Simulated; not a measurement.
# Gd2Cu2LuMg, PBE: a self-consistent calculation at fixed positions

Program: an electronic-structure code (development build), plane waves with its own PAW datasets. The cell is a stack of two films. It was generated, and needn't be a real material.

## Input

Lengths are in Å, energies in eV and positions fractional. Keys for the starting density, mixing and convergence are left out.

```yaml
crystal:
  lattice:
    - [3.608984, 0.001339, -0.01671]
    - [0.001339, 3.79691, 0.056685]
    - [-0.050983, 0.172953, 11.482944]
  atoms:
    - { symbol: Gd, position: [0.326321, 0.307398, 0.2232] }
    - { symbol: Gd, position: [0.309975, 0.299404, 0.527775] }
    - { symbol: Cu, position: [0.828936, 0.803478, 0.072194] }
    - { symbol: Cu, position: [0.835452, 0.80868, 0.377943] }
    - { symbol: Lu, position: [0.284552, 0.662173, 0.906034] }
    - { symbol: Mg, position: [0.79364, 0.16678, 0.730608] }
kpoints:
  mp_grid: { grid: [5, 5, 2], shift: [0.5, 0.0, 0.5] }
magnetization:
  spin_polarized: false
scf:
  occupations: { method: fermi_dirac }
  lower_state_search: "off"
hamiltonian:
  pseudopotentials: { kind: paw }
  xc: pbe
basis:
  ecutwfc: 420
```

## Result

- Free energy: -48556.5983 eV per cell, -8092.7664 eV per atom (its zero depends on the PAW datasets)
- Energy extrapolated to zero smearing: -48555.6934 eV per cell
- Valence electrons: 109
- k-points at the start of the run: 25
- Spin: not polarised

Electrons near each atom are the smooth valence density's integral over a sphere (radii in Å: Gd 1.40, Cu 1.40, Lu 1.40, Mg 1.40). The spheres may overlap, only waves up to 11 Å⁻¹ are summed, and the values aren't ionic charges.

| Atom | Electrons |
|---|---|
| Gd 1 | 15.85 |
| Gd 2 | 15.87 |
| Cu 3 | 18.41 |
| Cu 4 | 18.33 |
| Lu 5 | 22.80 |
| Mg 6 | 8.96 |

Long-wave Fourier components of the smooth valence density, as its integral over the cell times exp(-iG·r), in electrons:

| h k l | d, Å | Re | Im |
|---|---|---|---|
| 0 0 1 | 11.479 | 8.20 | -12.0 |
| 0 0 2 | 5.739 | 11.2 | 11.8 |
| 0 0 3 | 3.826 | -3.86 | 1.20 |
| 0 1 0 | 3.796 | -3.38 | 16.1 |
| 0 1 1 | 3.636 | 0.00 | 22.1 |
| 1 0 0 | 3.609 | 3.56 | -5.56 |
| 0 1 -1 | 3.572 | -10.4 | 30.5 |
| 1 0 -1 | 3.452 | -8.92 | 0.11 |
| 1 0 1 | 3.434 | 10.3 | -8.53 |
| 0 1 2 | 3.211 | -28.7 | 15.5 |
| 0 1 -2 | 3.123 | 21.7 | 26.2 |
| 1 0 -2 | 3.068 | -6.01 | -6.01 |
| 1 0 2 | 3.043 | 10.6 | -3.87 |
| 0 0 4 | 2.870 | -7.66 | 2.05 |

This state isn't known to be the ground state.
